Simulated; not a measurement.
# Ce2MnN3, PBE: a self-consistent calculation at fixed positions

Program: an electronic-structure code (development build), plane waves with its own PAW datasets. The cell is strained, with displaced atoms. It was generated, and needn't be a real material.

## Input

Lengths are in Å, energies in eV and positions fractional. Keys for the starting density, mixing and convergence are left out.

```yaml
crystal:
  lattice:
    - [-0.000212, 3.392637, -0.001875]
    - [3.689594, -0.00023, 0.003147]
    - [1.839462, 1.699594, -6.125018]
  atoms:
    - { symbol: Ce, position: [0.350245, 0.344985, 0.288134] }
    - { symbol: Ce, position: [0.641603, 0.639842, 0.706539] }
    - { symbol: Mn, position: [0.992732, 0.984233, 0.003941] }
    - { symbol: "N", position: [0.996847, 0.492775, 0.003976] }
    - { symbol: "N", position: [0.163939, 0.158751, 0.675904] }
    - { symbol: "N", position: [0.836215, 0.8219, 0.329732] }
kpoints:
  mp_grid: { grid: [6, 5, 3], shift: [0.5, 0.5, 0.0] }
magnetization:
  spin_polarized: false
scf:
  occupations: { method: fermi_dirac }
  lower_state_search: "off"
hamiltonian:
  pseudopotentials: { kind: paw }
  xc: pbe
basis:
  ecutwfc: 420
```

## Result

- Free energy: -18209.2665 eV per cell, -3034.8777 eV per atom (its zero depends on the PAW datasets)
- Energy extrapolated to zero smearing: -18209.1752 eV per cell
- Valence electrons: 54
- k-points at the start of the run: 45
- Spin: not polarised

Electrons near each atom are the smooth valence density's integral over a sphere (radii in Å: Ce 1.40, Mn 1.40, N 1.02). The spheres may overlap, only waves up to 11 Å⁻¹ are summed, and the values aren't ionic charges.

| Atom | Electrons |
|---|---|
| Ce 1 | 9.56 |
| Ce 2 | 9.55 |
| Mn 3 | 15.70 |
| N 4 | 5.08 |
| N 5 | 4.87 |
| N 6 | 4.89 |

Long-wave Fourier components of the smooth valence density, as its integral over the cell times exp(-iG·r), in electrons:

| h k l | d, Å | Re | Im |
|---|---|---|---|
| 0 0 1 | 6.126 | 9.12 | -0.46 |
| 0 1 0 | 3.534 | 4.28 | 0.85 |
| 0 1 1 | 3.531 | 4.49 | 0.48 |
| 1 0 1 | 3.271 | 11.8 | -0.14 |
| 1 0 0 | 3.269 | 11.8 | 0.40 |
| 0 0 2 | 3.063 | 1.81 | -0.84 |
| 0 1 -1 | 2.740 | 7.35 | 0.71 |
| 0 1 2 | 2.735 | 7.28 | 0.92 |
| 1 0 2 | 2.611 | 12.7 | 0.47 |
| 1 0 -1 | 2.608 | 12.7 | 0.75 |
| 1 -1 0 | 2.498 | 18.2 | -0.91 |
| 1 1 1 | 2.497 | 18.1 | 1.78 |
| 1 -1 1 | 2.314 | 1.95 | -0.33 |
| 1 1 0 | 2.313 | 1.86 | 0.81 |

This state isn't known to be the ground state.
